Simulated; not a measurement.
# Zn2Al4O8, a composed functional: a self-consistent calculation at fixed positions

Program: an electronic-structure code (development build), plane waves with its own PAW datasets. The cell matches entry 9006222 of the Crystallography Open Database, at 1.032 times its volume per atom.

## Input

Lengths are in Å, energies in eV and positions fractional. Keys for the starting density, mixing and convergence are left out.

```yaml
crystal:
  lattice:
    - [0.0, 4.08639909, 4.08639909]
    - [4.08639909, 0.0, 4.08639909]
    - [4.08639909, 4.08639909, 0.0]
  atoms:
    - { symbol: Zn, position: [0.125, 0.125, 0.125] }
    - { symbol: Zn, position: [0.875, 0.875, 0.875] }
    - { symbol: Al, position: [0.5, 0.5, 0.5] }
    - { symbol: Al, position: [0.0, 0.5, 0.5] }
    - { symbol: Al, position: [0.5, 0.5, 0.0] }
    - { symbol: Al, position: [0.5, 0.0, 0.5] }
    - { symbol: O, position: [0.2643, 0.2643, 0.2643] }
    - { symbol: O, position: [0.2929, 0.7357, 0.7357] }
    - { symbol: O, position: [0.2643, 0.2643, 0.7071] }
    - { symbol: O, position: [0.7357, 0.2929, 0.7357] }
    - { symbol: O, position: [0.7071, 0.2643, 0.2643] }
    - { symbol: O, position: [0.7357, 0.7357, 0.7357] }
    - { symbol: O, position: [0.2643, 0.7071, 0.2643] }
    - { symbol: O, position: [0.7357, 0.7357, 0.2929] }
kpoints:
  mp_grid: { grid: [4, 4, 4], shift: [0.0, 0.0, 0.0] }
magnetization:
  spin_polarized: false
scf:
  occupations: { method: fermi_dirac, width: 0.065 }
  lower_state_search: "off"
hamiltonian:
  pseudopotentials: { kind: paw }
  xc: { exchange: { rpbe: 0.22, slater: 0.78 }, correlation: pbe }
basis:
  ecutwfc: 420
```

## Result

- Free energy: -12944.7953 eV per cell, -924.6282 eV per atom (its zero depends on the PAW datasets)
- Energy extrapolated to zero smearing: -12944.7953 eV per cell
- Valence electrons: 84
- k-points at the start of the run: 8
- Spin: not polarised

Electrons near each atom are the smooth valence density's integral over a sphere (radii in Å: Zn 1.40, Al 1.40, O 0.95). The spheres may overlap, only waves up to 11 Å⁻¹ are summed, and the values aren't ionic charges.

| Atom | Electrons |
|---|---|
| Zn 1 | 11.84 |
| Zn 2 | 11.84 |
| Al 3 | 3.69 |
| Al 4 | 3.69 |
| Al 5 | 3.69 |
| Al 6 | 3.69 |
| O 7 | 5.78 |
| O 8 | 5.78 |
| O 9 | 5.78 |
| O 10 | 5.78 |
| O 11 | 5.78 |
| O 12 | 5.78 |
| O 13 | 5.78 |
| O 14 | 5.78 |

Long-wave Fourier components of the smooth valence density, as its integral over the cell times exp(-iG·r), in electrons:

| h k l | d, Å | Re | Im |
|---|---|---|---|
| 0 0 1 | 4.719 | 5.58 | 0.00 |
| 0 1 0 | 4.719 | 5.58 | 0.00 |
| 1 0 0 | 4.719 | 5.58 | 0.00 |
| 1 1 1 | 4.719 | -5.58 | 0.00 |
| 1 2 1 | 2.889 | -17.6 | 0.00 |
| 2 1 1 | 2.889 | -17.6 | 0.00 |
| 0 1 -1 | 2.889 | 17.6 | 0.00 |
| 1 0 -1 | 2.889 | 17.6 | 0.00 |
| 1 1 2 | 2.889 | -17.6 | 0.00 |
| 1 -1 0 | 2.889 | 17.6 | 0.00 |
| 0 1 2 | 2.464 | -9.39 | 0.00 |
| 0 2 1 | 2.464 | -9.39 | 0.00 |
| 1 0 2 | 2.464 | -9.39 | 0.00 |
| 1 1 -1 | 2.464 | 9.39 | 0.00 |

This state isn't known to be the ground state.
